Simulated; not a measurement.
# Cs2Tm2Cu2Se6, a composed functional: a self-consistent calculation at fixed positions

Program: an electronic-structure code (development build), plane waves with its own PAW datasets. The cell is a known structure type with other elements put in, then strained and with its atoms displaced. It was generated, and needn't be a real material.

## Input

Lengths are in Å, energies in eV and positions fractional. Keys for the starting density, mixing and convergence are left out.

```yaml
crystal:
  lattice:
    - [3.908196, -0.060994, 0.228918]
    - [2.070264, -7.767762, 0.079781]
    - [-0.592071, -0.047093, -11.078226]
  atoms:
    - { symbol: Cs, position: [0.755489, 0.546148, 0.720686] }
    - { symbol: Cs, position: [0.302488, 0.470656, 0.249307] }
    - { symbol: Tm, position: [0.003314, 0.996914, 0.015556] }
    - { symbol: Tm, position: [0.986414, 0.984157, 0.512237] }
    - { symbol: Cu, position: [0.439328, 0.073945, 0.764893] }
    - { symbol: Cu, position: [0.536849, 0.934592, 0.249524] }
    - { symbol: Se, position: [0.436144, 0.225258, 0.961964] }
    - { symbol: Se, position: [0.653731, 0.769642, 0.464542] }
    - { symbol: Se, position: [0.585263, 0.772929, 0.055613] }
    - { symbol: Se, position: [0.343116, 0.231668, 0.543224] }
    - { symbol: Se, position: [0.026588, 0.900408, 0.754967] }
    - { symbol: Se, position: [0.97705, 0.121259, 0.255995] }
kpoints:
  mp_grid: { grid: [5, 3, 2], shift: [0.0, 0.5, 0.5] }
magnetization:
  spin_polarized: false
scf:
  occupations: { method: fermi_dirac }
  lower_state_search: "off"
hamiltonian:
  pseudopotentials: { kind: paw }
  xc: { exchange: { pbe: 0.37, rpw86: 0.63 }, correlation: pbe }
basis:
  ecutwfc: 420
```

## Result

- Free energy: -83557.6932 eV per cell, -6963.1411 eV per atom (its zero depends on the PAW datasets)
- Energy extrapolated to zero smearing: -83557.2764 eV per cell
- Valence electrons: 198
- k-points at the start of the run: 15
- Spin: not polarised

Electrons near each atom are the smooth valence density's integral over a sphere (radii in Å: Cs 1.40, Tm 1.40, Cu 1.40, Se 1.40). The spheres may overlap, only waves up to 11 Å⁻¹ are summed, and the values aren't ionic charges.

| Atom | Electrons |
|---|---|
| Cs 1 | 6.69 |
| Cs 2 | 6.71 |
| Tm 3 | 21.08 |
| Tm 4 | 21.03 |
| Cu 5 | 18.52 |
| Cu 6 | 18.52 |
| Se 7 | 15.09 |
| Se 8 | 15.15 |
| Se 9 | 15.13 |
| Se 10 | 14.98 |
| Se 11 | 15.14 |
| Se 12 | 15.11 |

Long-wave Fourier components of the smooth valence density, as its integral over the cell times exp(-iG·r), in electrons:

| h k l | d, Å | Re | Im |
|---|---|---|---|
| 0 0 1 | 11.024 | -0.24 | -1.59 |
| 0 1 0 | 7.734 | 92.1 | 0.84 |
| 0 1 1 | 6.365 | 12.1 | -2.17 |
| 0 1 -1 | 6.298 | -5.11 | -3.18 |
| 0 0 2 | 5.512 | 13.2 | -8.01 |
| 0 1 2 | 4.513 | 7.28 | 1.86 |
| 0 1 -2 | 4.465 | -1.84 | 3.84 |
| 0 2 0 | 3.867 | 19.6 | 1.62 |
| 1 1 0 | 3.800 | -12.5 | 0.94 |
| 1 0 0 | 3.744 | -7.75 | 0.22 |
| 1 1 -1 | 3.716 | 23.9 | 0.29 |
| 0 0 3 | 3.675 | -5.12 | -1.09 |
| 1 0 -1 | 3.671 | -22.2 | -4.63 |
| 0 2 1 | 3.662 | 8.61 | -1.52 |

This state isn't known to be the ground state.
